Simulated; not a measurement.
# SnSb, PBEsol: a self-consistent calculation at fixed positions

Program: an electronic-structure code (development build), plane waves with its own PAW datasets. The cell is a known structure type with other elements put in, then strained and with its atoms displaced. It was generated, and needn't be a real material.

## Input

Lengths are in Å, energies in eV and positions fractional. Keys for the starting density, mixing and convergence are left out.

```yaml
crystal:
  lattice:
    - [5.691047, 0.050869, 0.071751]
    - [0.026431, 2.983928, -0.03132]
    - [0.039158, -0.032897, 3.077775]
  atoms:
    - { symbol: Sn, position: [0.995569, 0.99077, 0.01219] }
    - { symbol: Sb, position: [0.498069, 0.016614, 0.233901] }
kpoints:
  mp_grid: { grid: [3, 6, 6], shift: [0.5, 0.0, 0.5] }
magnetization:
  spin_polarized: false
scf:
  occupations: { method: cold, width: 0.0398 }
  lower_state_search: "off"
hamiltonian:
  pseudopotentials: { kind: paw }
  xc: pbesol
basis:
  ecutwfc: 420
```

## Result

- Free energy: -12357.7736 eV per cell, -6178.8868 eV per atom (its zero depends on the PAW datasets)
- Energy extrapolated to zero smearing: -12357.7736 eV per cell
- Valence electrons: 29
- k-points at the start of the run: 54
- Spin: not polarised

Electrons near each atom are the smooth valence density's integral over a sphere (radii in Å: Sn 1.40, Sb 1.40). The spheres may overlap, only waves up to 11 Å⁻¹ are summed, and the values aren't ionic charges.

| Atom | Electrons |
|---|---|
| Sn 1 | 12.27 |
| Sb 2 | 13.13 |

Long-wave Fourier components of the smooth valence density, as its integral over the cell times exp(-iG·r), in electrons:

| h k l | d, Å | Re | Im |
|---|---|---|---|
| 1 0 0 | 5.689 | -0.89 | 0.17 |
| 0 0 1 | 3.076 | 9.18 | -9.62 |
| 0 1 0 | 2.983 | 16.8 | -0.45 |
| 2 0 0 | 2.845 | 16.2 | 0.64 |
| 1 0 1 | 2.736 | 6.53 | 7.76 |
| 1 0 -1 | 2.678 | 6.55 | -7.21 |
| 1 1 0 | 2.662 | -0.70 | 1.36 |
| 1 -1 0 | 2.622 | -0.66 | -1.13 |
| 0 1 -1 | 2.165 | 7.02 | 7.07 |
| 0 1 1 | 2.119 | 5.59 | -6.38 |
| 2 0 1 | 2.116 | 6.37 | -6.27 |
| 2 1 0 | 2.078 | 11.5 | 0.13 |
| 2 0 -1 | 2.062 | 5.82 | 6.71 |
| 2 -1 0 | 2.040 | 11.2 | 0.75 |

This state isn't known to be the ground state.
